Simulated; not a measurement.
# Ca4C6Li2H2Mn4Sn2, PBE: a self-consistent calculation at fixed positions

Program: an electronic-structure code (development build), plane waves with its own PAW datasets. The cell is a stack of two films. It was generated, and needn't be a real material.

## Input

Lengths are in Å, energies in eV and positions fractional. Keys for the starting density, mixing and convergence are left out.

```yaml
crystal:
  lattice:
    - [6.706869, 0.002133, 0.006771]
    - [-0.001232, -3.877542, 0.000345]
    - [0.010893, -0.000961, 10.79227]
  atoms:
    - { symbol: Ca, position: [0.037115, 0.470372, 0.145667] }
    - { symbol: Ca, position: [0.179144, 0.469309, 0.445337] }
    - { symbol: Ca, position: [0.675933, 0.470937, 0.526804] }
    - { symbol: Ca, position: [0.534905, 0.46239, 0.22881] }
    - { symbol: C, position: [0.490142, 0.967375, 0.418643] }
    - { symbol: C, position: [0.715603, 0.972752, 0.12158] }
    - { symbol: C, position: [0.214874, 0.960763, 0.256029] }
    - { symbol: C, position: [0.993692, 0.976973, 0.553612] }
    - { symbol: C, position: [0.856021, 0.970498, 0.039123] }
    - { symbol: C, position: [0.357687, 0.956986, 0.336905] }
    - { symbol: Li, position: [0.858532, 0.974035, 0.336272] }
    - { symbol: Li, position: [0.355634, 0.975378, 0.04374] }
    - { symbol: H, position: [0.85828, 0.48082, 0.337572] }
    - { symbol: H, position: [0.35587, 0.463291, 0.039092] }
    - { symbol: Mn, position: [0.395323, 0.537241, 0.695608] }
    - { symbol: Mn, position: [0.391365, 0.042444, 0.886914] }
    - { symbol: Sn, position: [0.642528, 0.541187, 0.88948] }
    - { symbol: Sn, position: [0.147736, 0.036107, 0.693772] }
    - { symbol: Mn, position: [0.052743, 0.551166, 0.892131] }
    - { symbol: Mn, position: [0.735625, 0.051718, 0.69316] }
kpoints:
  mp_grid: { grid: [3, 5, 2], shift: [0.0, 0.5, 0.0] }
magnetization:
  spin_polarized: false
scf:
  occupations: { method: fermi_dirac }
  lower_state_search: "off"
hamiltonian:
  pseudopotentials: { kind: paw }
  xc: pbe
basis:
  ecutwfc: 420
```

## Result

- Free energy: -36843.8490 eV per cell, -1842.1924 eV per atom (its zero depends on the PAW datasets)
- Energy extrapolated to zero smearing: -36843.4645 eV per cell
- Valence electrons: 160
- k-points at the start of the run: 16
- Spin: not polarised

Electrons near each atom are the smooth valence density's integral over a sphere (radii in Å: Ca 1.40, C 1.06, Li 1.40, H 0.66, Mn 1.40, Sn 1.40). The spheres may overlap, only waves up to 11 Å⁻¹ are summed, and the values aren't ionic charges.

| Atom | Electrons |
|---|---|
| Ca 1 | 8.63 |
| Ca 2 | 8.60 |
| Ca 3 | 8.75 |
| Ca 4 | 8.58 |
| C 5 | 4.29 |
| C 6 | 4.17 |
| C 7 | 4.22 |
| C 8 | 3.77 |
| C 9 | 4.07 |
| C 10 | 4.97 |
| Li 11 | 2.82 |
| Li 12 | 4.49 |
| H 13 | 0.67 |
| H 14 | 0.61 |
| Mn 15 | 14.49 |
| Mn 16 | 14.68 |
| Sn 17 | 12.37 |
| Sn 18 | 12.85 |
| Mn 19 | 14.07 |
| Mn 20 | 14.27 |

Long-wave Fourier components of the smooth valence density, as its integral over the cell times exp(-iG·r), in electrons:

| h k l | d, Å | Re | Im |
|---|---|---|---|
| 0 0 1 | 10.792 | 5.86 | 32.9 |
| 1 0 0 | 6.707 | -10.3 | -8.43 |
| 1 0 1 | 5.702 | 2.88 | -5.72 |
| 1 0 -1 | 5.691 | -0.50 | 5.72 |
| 0 0 2 | 5.396 | -14.2 | 5.70 |
| 1 0 2 | 4.208 | 17.8 | -1.75 |
| 1 0 -2 | 4.200 | -1.85 | 12.8 |
| 0 1 0 | 3.877 | -6.48 | -1.50 |
| 0 1 1 | 3.649 | -3.45 | 10.1 |
| 0 1 -1 | 3.649 | -4.66 | -1.18 |
| 0 0 3 | 3.597 | 0.93 | 9.25 |
| 1 -1 0 | 3.358 | -1.38 | -1.28 |
| 1 1 0 | 3.356 | 1.25 | 1.51 |
| 2 0 0 | 3.353 | 0.18 | -11.1 |

This state isn't known to be the ground state.
